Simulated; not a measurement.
# SnS2, r2SCAN: a self-consistent calculation at fixed positions

Program: an electronic-structure code (development build), plane waves with its own PAW datasets. The cell matches entry 7038079 of the Crystallography Open Database, at 0.994 times its volume per atom.

## Input

Lengths are in Å, energies in eV and positions fractional. Keys for the starting density, mixing and convergence are left out.

```yaml
crystal:
  lattice:
    - [3.63768732, 0.0, 0.0]
    - [-1.81884366, 3.15032742, 0.0]
    - [0.0, 0.0, 5.88060852]
  atoms:
    - { symbol: Sn, position: [0.0, 0.0, 0.0] }
    - { symbol: S, position: [0.6667, 0.3333, 0.7527] }
    - { symbol: S, position: [0.3333, 0.6667, 0.2473] }
kpoints:
  mp_grid: { grid: [6, 6, 3], shift: [0.0, 0.0, 0.0] }
magnetization:
  spin_polarized: false
scf:
  occupations: { method: gaussian, width: 0.0726 }
  lower_state_search: "off"
hamiltonian:
  pseudopotentials: { kind: paw }
  xc: r2scan
basis:
  ecutwfc: 500
```

## Result

- Free energy: -7851.7094 eV per cell, -2617.2365 eV per atom (its zero depends on the PAW datasets)
- Energy extrapolated to zero smearing: -7851.7094 eV per cell
- Valence electrons: 26
- k-points at the start of the run: 34
- Spin: not polarised

Electrons near each atom are the smooth valence density's integral over a sphere (radii in Å: Sn 1.40, S 1.32). The spheres may overlap, only waves up to 11 Å⁻¹ are summed, and the values aren't ionic charges.

| Atom | Electrons |
|---|---|
| Sn 1 | 12.26 |
| S 2 | 5.36 |
| S 3 | 5.36 |

Long-wave Fourier components of the smooth valence density, as its integral over the cell times exp(-iG·r), in electrons:

| h k l | d, Å | Re | Im |
|---|---|---|---|
| 0 0 1 | 5.881 | 11.8 | 0.00 |
| 1 -1 0 | 3.150 | 5.54 | 0.00 |
| 1 0 0 | 3.150 | 5.54 | 0.00 |
| 0 1 0 | 3.150 | 5.54 | 0.00 |
| 0 0 2 | 2.940 | 2.99 | 0.00 |
| 1 -1 1 | 2.777 | 11.5 | 0.00 |
| 1 -1 -1 | 2.777 | 3.51 | 0.00 |
| 1 0 1 | 2.777 | 3.51 | 0.00 |
| 1 0 -1 | 2.777 | 11.5 | 0.00 |
| 0 1 1 | 2.777 | 11.5 | 0.00 |
| 0 1 -1 | 2.777 | 3.51 | 0.00 |
| 1 -1 2 | 2.150 | 7.06 | 0.00 |
| 1 -1 -2 | 2.150 | 6.64 | 0.00 |
| 0 1 2 | 2.150 | 7.05 | 0.00 |

This state isn't known to be the ground state.
